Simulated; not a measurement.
# Au2Rb2Se2, a composed functional: a self-consistent calculation at fixed positions

Program: an electronic-structure code (development build), plane waves with its own PAW datasets. The cell is strained, with displaced atoms. It was generated, and needn't be a real material.

## Input

Lengths are in Å, energies in eV and positions fractional. Keys for the starting density, mixing and convergence are left out.

```yaml
crystal:
  lattice:
    - [3.248424, 4.132615, -0.026394]
    - [3.330948, -4.199788, -0.13212]
    - [0.157626, -0.085575, -6.795209]
  atoms:
    - { symbol: Au, position: [0.992062, 0.009087, 0.990193] }
    - { symbol: Au, position: [0.01247, 0.002865, 0.475275] }
    - { symbol: Rb, position: [0.378193, 0.632661, 0.749054] }
    - { symbol: Rb, position: [0.62831, 0.386572, 0.249137] }
    - { symbol: Se, position: [0.790211, 0.198542, 0.756266] }
    - { symbol: Se, position: [0.213679, 0.783011, 0.266383] }
kpoints:
  mp_grid: { grid: [4, 4, 3], shift: [0.5, 0.0, 0.5] }
magnetization:
  spin_polarized: false
scf:
  occupations: { method: gaussian, width: 0.0251 }
  lower_state_search: "off"
hamiltonian:
  pseudopotentials: { kind: paw }
  xc:
    exchange: { pbe: { weight: 1.0, kappa: 0.924, mu: 0.133 } }
    correlation: pbe
basis:
  ecutwfc: 420
```

## Result

- Free energy: -43301.8111 eV per cell, -7216.9685 eV per atom (its zero depends on the PAW datasets)
- Energy extrapolated to zero smearing: -43301.8111 eV per cell
- Valence electrons: 88
- k-points at the start of the run: 24
- Spin: not polarised

Electrons near each atom are the smooth valence density's integral over a sphere (radii in Å: Au 1.40, Rb 1.40, Se 1.40). The spheres may overlap, only waves up to 11 Å⁻¹ are summed, and the values aren't ionic charges.

| Atom | Electrons |
|---|---|
| Au 1 | 17.95 |
| Au 2 | 17.91 |
| Rb 3 | 7.47 |
| Rb 4 | 7.47 |
| Se 5 | 15.24 |
| Se 6 | 15.20 |

Long-wave Fourier components of the smooth valence density, as the integral over the cell of the density times exp(-iG·r), in electrons:

| h k l | d, Å | Re | Im |
|---|---|---|---|
| 0 0 1 | 6.788 | -0.78 | -1.53 |
| 0 1 0 | 5.209 | 29.9 | -0.20 |
| 1 0 0 | 5.112 | 29.2 | -0.35 |
| 0 1 1 | 4.241 | 16.9 | -1.85 |
| 1 -1 0 | 4.165 | 6.53 | 2.28 |
| 1 0 1 | 4.126 | -17.1 | 2.50 |
| 1 0 -1 | 4.042 | 17.0 | 4.83 |
| 0 1 -1 | 4.031 | -16.6 | -2.95 |
| 1 -1 -1 | 3.589 | 22.8 | 3.84 |
| 1 -1 1 | 3.511 | -20.8 | 2.06 |
| 0 0 2 | 3.394 | -7.83 | 8.79 |
| 1 1 0 | 3.287 | 57.0 | -1.00 |
| 1 1 1 | 3.014 | -1.33 | -0.01 |
| 0 1 2 | 2.914 | 21.3 | 4.37 |

This state isn't known to be the ground state.
